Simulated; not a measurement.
# S8Rb2Nd4Os2, a composed functional: a self-consistent calculation at fixed positions

Program: an electronic-structure code (development build), plane waves with its own PAW datasets. The cell is a known structure type with other elements put in, at an estimated volume. It was generated, and needn't be a real material.

## Input

Lengths are in Å, energies in eV and positions fractional. Keys for the starting density, mixing and convergence are left out.

```yaml
crystal:
  lattice:
    - [4.052004, 0.0, 0.0]
    - [2.026002, -6.935586, 0.0]
    - [0.0, 0.0, -13.881112]
  atoms:
    - { symbol: S, position: [0.0, 0.0, 0.0] }
    - { symbol: S, position: [0.0, 0.0, 0.5] }
    - { symbol: Rb, position: [0.10667, 0.78666, 0.75] }
    - { symbol: Rb, position: [0.89333, 0.21334, 0.25] }
    - { symbol: Nd, position: [0.3658, 0.2684, 0.93859] }
    - { symbol: Nd, position: [0.6342, 0.7316, 0.43859] }
    - { symbol: Nd, position: [0.6342, 0.7316, 0.06141] }
    - { symbol: Nd, position: [0.3658, 0.2684, 0.56141] }
    - { symbol: S, position: [0.26115, 0.4777, 0.38859] }
    - { symbol: S, position: [0.73885, 0.5223, 0.88859] }
    - { symbol: S, position: [0.73885, 0.5223, 0.61141] }
    - { symbol: S, position: [0.26115, 0.4777, 0.11141] }
    - { symbol: S, position: [0.4255, 0.149, 0.75] }
    - { symbol: S, position: [0.5745, 0.851, 0.25] }
    - { symbol: Os, position: [0.83517, 0.32966, 0.75] }
    - { symbol: Os, position: [0.16483, 0.67034, 0.25] }
kpoints:
  mp_grid: { grid: [5, 3, 2], shift: [0.5, 0.0, 0.0] }
magnetization:
  spin_polarized: false
scf:
  occupations: { method: methfessel_paxton, width: 0.0193 }
  lower_state_search: "off"
hamiltonian:
  pseudopotentials: { kind: paw }
  xc: { exchange: { slater: 0.11, rpw86: 0.89 }, correlation: pbe }
basis:
  ecutwfc: 420
```

## Result

- Free energy: -66108.5548 eV per cell, -4131.7847 eV per atom (its zero depends on the PAW datasets)
- Energy extrapolated to zero smearing: -66108.5549 eV per cell
- Valence electrons: 154
- k-points at the start of the run: 16
- Spin: not polarised

Electrons near each atom are the smooth valence density's integral over a sphere (radii in Å: S 1.32, Rb 1.40, Nd 1.40, Os 1.40). The spheres may overlap, only waves up to 11 Å⁻¹ are summed, and the values aren't ionic charges.

| Atom | Electrons |
|---|---|
| S 1 | 5.34 |
| S 2 | 5.34 |
| Rb 3 | 7.48 |
| Rb 4 | 7.48 |
| Nd 5 | 11.56 |
| Nd 6 | 11.56 |
| Nd 7 | 11.56 |
| Nd 8 | 11.56 |
| S 9 | 5.52 |
| S 10 | 5.52 |
| S 11 | 5.52 |
| S 12 | 5.52 |
| S 13 | 5.56 |
| S 14 | 5.56 |
| Os 15 | 14.91 |
| Os 16 | 14.91 |

Long-wave Fourier components of the smooth valence density, as its integral over the cell times exp(-iG·r), in electrons:

| h k l | d, Å | Re | Im |
|---|---|---|---|
| 0 0 2 | 6.941 | -6.10 | 0.00 |
| 0 1 0 | 6.936 | -19.7 | 0.00 |
| 0 1 1 | 6.204 | 33.4 | 0.00 |
| 0 1 -1 | 6.204 | -33.4 | 0.00 |
| 0 1 2 | 4.906 | 6.59 | 0.00 |
| 0 1 -2 | 4.906 | 6.59 | 0.00 |
| 1 0 0 | 3.889 | -2.59 | 0.00 |
| 1 1 0 | 3.889 | -2.60 | 0.00 |
| 0 1 3 | 3.849 | 14.2 | 0.00 |
| 0 1 -3 | 3.849 | -14.2 | 0.00 |
| 1 0 1 | 3.745 | -8.97 | 0.00 |
| 1 0 -1 | 3.745 | 8.97 | 0.00 |
| 1 1 1 | 3.745 | 8.97 | 0.00 |
| 1 1 -1 | 3.745 | -8.97 | 0.00 |

This state isn't known to be the ground state.
